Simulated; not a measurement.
# Ga3Mg3La3, RPBE: a self-consistent calculation at fixed positions

Program: an electronic-structure code (development build), plane waves with its own PAW datasets. The cell is strained, with displaced atoms. It was generated, and needn't be a real material.

## Input

Lengths are in Å, energies in eV and positions fractional. Keys for the starting density, mixing and convergence are left out.

```yaml
crystal:
  lattice:
    - [7.330068, -0.157702, -0.068447]
    - [-3.801608, 6.433237, 0.136749]
    - [-0.041382, 0.071573, 4.410961]
  atoms:
    - { symbol: Ga, position: [0.286363, 0.627173, 0.505256] }
    - { symbol: Ga, position: [0.663214, 0.328119, 0.523532] }
    - { symbol: Ga, position: [0.982378, 3.0e-05, 0.034512] }
    - { symbol: Mg, position: [0.262291, 0.038535, 0.482999] }
    - { symbol: Mg, position: [0.752702, 0.748644, 0.487484] }
    - { symbol: Mg, position: [0.984814, 0.219332, 0.444282] }
    - { symbol: La, position: [0.62647, 0.015937, 0.005356] }
    - { symbol: La, position: [0.4196, 0.385635, 0.990722] }
    - { symbol: La, position: [0.007994, 0.585698, 0.045173] }
kpoints:
  mp_grid: { grid: [3, 3, 4], shift: [0.0, 0.0, 0.0] }
magnetization:
  spin_polarized: false
scf:
  occupations: { method: tetrahedron }
  lower_state_search: "off"
hamiltonian:
  pseudopotentials: { kind: paw }
  xc: rpbe
basis:
  ecutwfc: 420
```

## Result

- Free energy: -35926.3208 eV per cell, -3991.8134 eV per atom (its zero depends on the PAW datasets)
- Valence electrons: 102
- k-points at the start of the run: 19
- Spin: not polarised

Electrons near each atom are the smooth valence density's integral over a sphere (radii in Å: Ga 1.40, Mg 1.40, La 1.40). The spheres may overlap, only waves up to 11 Å⁻¹ are summed, and the values aren't ionic charges.

| Atom | Electrons |
|---|---|
| Ga 1 | 12.10 |
| Ga 2 | 12.25 |
| Ga 3 | 12.34 |
| Mg 4 | 9.11 |
| Mg 5 | 9.04 |
| Mg 6 | 9.22 |
| La 7 | 8.35 |
| La 8 | 8.32 |
| La 9 | 8.35 |

Long-wave Fourier components of the smooth valence density, as its integral over the cell times exp(-iG·r), in electrons:

| h k l | d, Å | Re | Im |
|---|---|---|---|
| 1 -1 0 | 6.464 | 4.94 | 0.61 |
| 0 1 0 | 6.348 | 3.14 | -6.10 |
| 1 0 0 | 6.230 | 6.44 | 2.32 |
| 0 0 1 | 4.409 | -15.6 | -6.49 |
| 1 -2 0 | 3.733 | 20.8 | -1.74 |
| 1 -1 -1 | 3.697 | 4.70 | 3.97 |
| 0 1 1 | 3.676 | 9.57 | -2.13 |
| 2 -1 0 | 3.662 | 12.5 | 11.3 |
| 1 0 1 | 3.600 | 6.70 | -4.64 |
| 1 1 0 | 3.598 | 14.8 | 4.35 |
| 1 0 -1 | 3.598 | 7.63 | 9.79 |
| 1 -1 1 | 3.590 | 9.78 | -0.71 |
| 0 1 -1 | 3.568 | 9.83 | 4.96 |
| 2 -2 0 | 3.232 | 1.24 | -2.01 |

This state isn't known to be the ground state.
